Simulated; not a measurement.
# H8Ca16N8, a composed functional: a self-consistent calculation at fixed positions

Program: an electronic-structure code (development build), plane waves with its own PAW datasets. The cell is a crystal's, with a point defect. It was generated, and needn't be a real material.

## Input

Lengths are in Å, energies in eV and positions fractional. Keys for the starting density, mixing and convergence are left out.

```yaml
crystal:
  lattice:
    - [-4.99995, 10.111325, 5.102784]
    - [5.016612, 0.02447, 5.070505]
    - [5.025667, 5.060813, 0.015415]
  atoms:
    - { symbol: H, position: [0.007031, 0.069682, 0.974547] }
    - { symbol: H, position: [0.496538, 0.492616, 0.00515] }
    - { symbol: H, position: [0.250186, 0.24347, 0.015644] }
    - { symbol: H, position: [0.754534, 0.744207, 0.979533] }
    - { symbol: H, position: [0.00048, 0.985629, 0.525197] }
    - { symbol: Ca, position: [0.491011, 0.504496, 0.487548] }
    - { symbol: H, position: [0.001106, 0.52422, 0.005016] }
    - { symbol: H, position: [0.509332, 0.989511, 0.976569] }
    - { symbol: Ca, position: [0.121255, 0.354596, 0.264806] }
    - { symbol: Ca, position: [0.613709, 0.865992, 0.284577] }
    - { symbol: Ca, position: [0.131937, 0.869425, 0.724867] }
    - { symbol: Ca, position: [0.612874, 0.383233, 0.741063] }
    - { symbol: Ca, position: [0.119783, 0.383011, 0.757681] }
    - { symbol: Ca, position: [0.627675, 0.922551, 0.717432] }
    - { symbol: Ca, position: [0.368471, 0.580985, 0.793961] }
    - { symbol: Ca, position: [0.863842, 0.130701, 0.753119] }
    - { symbol: H, position: [0.374787, 0.625513, 0.257125] }
    - { symbol: Ca, position: [0.859768, 0.094234, 0.270815] }
    - { symbol: Ca, position: [0.360532, 0.102457, 0.805169] }
    - { symbol: Ca, position: [0.854894, 0.583216, 0.776559] }
    - { symbol: Ca, position: [0.133003, 0.882273, 0.21839] }
    - { symbol: Ca, position: [0.621468, 0.368859, 0.258905] }
    - { symbol: Ca, position: [0.368182, 0.132988, 0.266903] }
    - { symbol: Ca, position: [0.863358, 0.596917, 0.275123] }
    - { symbol: "N", position: [0.235815, 0.791714, 0.496236] }
    - { symbol: "N", position: [0.773898, 0.264156, 0.459807] }
    - { symbol: "N", position: [0.999969, 0.48714, 0.499353] }
    - { symbol: "N", position: [0.500505, 0.984349, 0.49232] }
    - { symbol: "N", position: [0.251111, 0.751775, 0.970791] }
    - { symbol: "N", position: [0.763704, 0.250398, 0.999639] }
    - { symbol: "N", position: [0.266184, 0.286728, 0.483224] }
    - { symbol: "N", position: [0.767463, 0.753828, 0.463983] }
kpoints:
  mp_grid: { grid: [2, 3, 3], shift: [0.5, 0.5, 0.0] }
magnetization:
  spin_polarized: false
scf:
  occupations: { method: fermi_dirac }
  lower_state_search: "off"
hamiltonian:
  pseudopotentials: { kind: paw }
  xc:
    exchange: { pbe: { weight: 1.0, kappa: 0.947, mu: 0.1379 } }
    correlation: lda
basis:
  ecutwfc: 420
```

## Result

- Free energy: -32281.8229 eV per cell, -1008.8070 eV per atom (its zero depends on the PAW datasets)
- Energy extrapolated to zero smearing: -32281.6308 eV per cell
- Valence electrons: 208
- k-points at the start of the run: 9
- Spin: not polarised

Electrons near each atom are the smooth valence density's integral over a sphere (radii in Å: H 0.66, Ca 1.40, N 1.02). The spheres may overlap, only waves up to 11 Å⁻¹ are summed, and the values aren't ionic charges.

| Atom | Electrons |
|---|---|
| H 1 | 0.67 |
| H 2 | 0.64 |
| H 3 | 0.69 |
| H 4 | 0.65 |
| H 5 | 0.65 |
| Ca 6 | 9.03 |
| H 7 | 0.66 |
| H 8 | 0.65 |
| Ca 9 | 8.51 |
| Ca 10 | 8.77 |
| Ca 11 | 8.79 |
| Ca 12 | 8.62 |
| Ca 13 | 8.51 |
| Ca 14 | 8.54 |
| Ca 15 | 8.66 |
| Ca 16 | 8.60 |
| H 17 | 0.49 |
| Ca 18 | 8.78 |
| Ca 19 | 8.63 |
| Ca 20 | 8.68 |
| Ca 21 | 8.52 |
| Ca 22 | 8.64 |
| Ca 23 | 8.60 |
| Ca 24 | 8.79 |
| N 25 | 4.68 |
| N 26 | 4.77 |
| N 27 | 4.66 |
| N 28 | 4.67 |
| N 29 | 4.64 |
| N 30 | 4.74 |
| N 31 | 4.54 |
| N 32 | 4.74 |

Long-wave Fourier components of the smooth valence density, as the integral over the cell of the density times exp(-iG·r), in electrons:

| h k l | d, Å | Re | Im |
|---|---|---|---|
| 1 0 0 | 11.665 | -3.46 | 5.34 |
| 0 1 0 | 6.095 | -3.27 | -10.1 |
| 1 0 1 | 6.087 | 13.4 | -9.25 |
| 0 1 1 | 6.069 | 1.05 | -7.67 |
| 1 1 1 | 5.846 | 7.75 | 7.91 |
| 2 0 0 | 5.833 | -14.6 | -3.34 |
| 0 0 1 | 5.822 | -23.8 | 4.20 |
| 1 -1 0 | 5.808 | -10.0 | -6.83 |
| 1 1 0 | 5.071 | 0.96 | -2.50 |
| 2 0 1 | 5.052 | -13.3 | 4.25 |
| 1 -1 -1 | 5.017 | -0.07 | 1.94 |
| 2 1 1 | 4.659 | 13.3 | -1.35 |
| 1 0 -1 | 4.627 | -0.99 | -2.55 |
| 2 -1 0 | 4.609 | -17.4 | 0.46 |

This state isn't known to be the ground state.
